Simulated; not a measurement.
# PbVO3, a composed functional: a self-consistent calculation at fixed positions

Program: an electronic-structure code (development build), plane waves with its own PAW datasets. The cell is strained, with displaced atoms. It was generated, and needn't be a real material.

## Input

Lengths are in Å, energies in eV and positions fractional. Keys for the starting density, mixing and convergence are left out.

```yaml
crystal:
  lattice:
    - [3.843625, -0.003451, -0.004833]
    - [-0.003451, 3.844551, -0.001871]
    - [-0.005908, -0.002287, 4.696448]
  atoms:
    - { symbol: Pb, position: [0.010504, 0.999785, 0.994253] }
    - { symbol: V, position: [0.508984, 0.4891, 0.567182] }
    - { symbol: O, position: [0.502814, 0.504219, 0.206873] }
    - { symbol: O, position: [0.49243, 0.005081, 0.696662] }
    - { symbol: O, position: [0.005598, 0.505677, 0.689782] }
kpoints:
  mp_grid: { grid: [3, 3, 3], shift: [0, 0, 0] }
magnetization:
  spin_polarized: false
scf:
  occupations: { method: cold, width: 0.0506 }
hamiltonian:
  pseudopotentials: { kind: paw }
  xc:
    exchange: pbe
    correlation: pbe
    exx: { coeff: 0.233, omega: 0.191 }
basis:
  ecutwfc: 420
```

## Result

The hybrid ran on the mesh above. Its free energy and density were then corrected to a 5×5×4 mesh, by adding the change that a PBE run showed between the two meshes.

- Free energy: -16523.9138 eV per cell, -3304.7828 eV per atom (its zero depends on the PAW datasets)
- Valence electrons: 45
- k-points at the start of the run: 14
- Spin: not polarised

Electrons near each atom are the smooth valence density's integral over a sphere (radii in Å: Pb 1.40, V 1.40, O 0.95). The spheres may overlap, only waves up to 11 Å⁻¹ are summed, and the values aren't ionic charges.

| Atom | Electrons |
|---|---|
| Pb 1 | 11.89 |
| V 2 | 13.16 |
| O 3 | 5.69 |
| O 4 | 5.72 |
| O 5 | 5.71 |

Long-wave Fourier components of the smooth valence density, as the integral over the cell of the density times exp(-iG·r), in electrons:

| h k l | d, Å | Re | Im |
|---|---|---|---|
| 0 0 1 | 4.696 | -1.47 | 9.49 |
| 0 1 0 | 3.845 | -5.24 | -0.49 |
| 1 0 0 | 3.844 | -5.27 | -0.40 |
| 1 0 -1 | 2.978 | 13.2 | -1.91 |
| 0 1 -1 | 2.976 | 13.5 | -0.79 |
| 0 1 1 | 2.974 | 14.2 | 1.84 |
| 1 0 1 | 2.971 | 13.7 | 0.43 |
| 1 -1 0 | 2.721 | 9.94 | -1.69 |
| 1 1 0 | 2.716 | 9.98 | -0.28 |
| 1 -1 -1 | 2.355 | 2.37 | 8.15 |
| 1 1 -1 | 2.353 | 3.37 | 7.06 |
| 1 -1 1 | 2.353 | 3.73 | -7.14 |
| 1 1 1 | 2.349 | 2.62 | -8.15 |
| 0 0 2 | 2.348 | 1.33 | -11.5 |

This state isn't known to be the ground state.
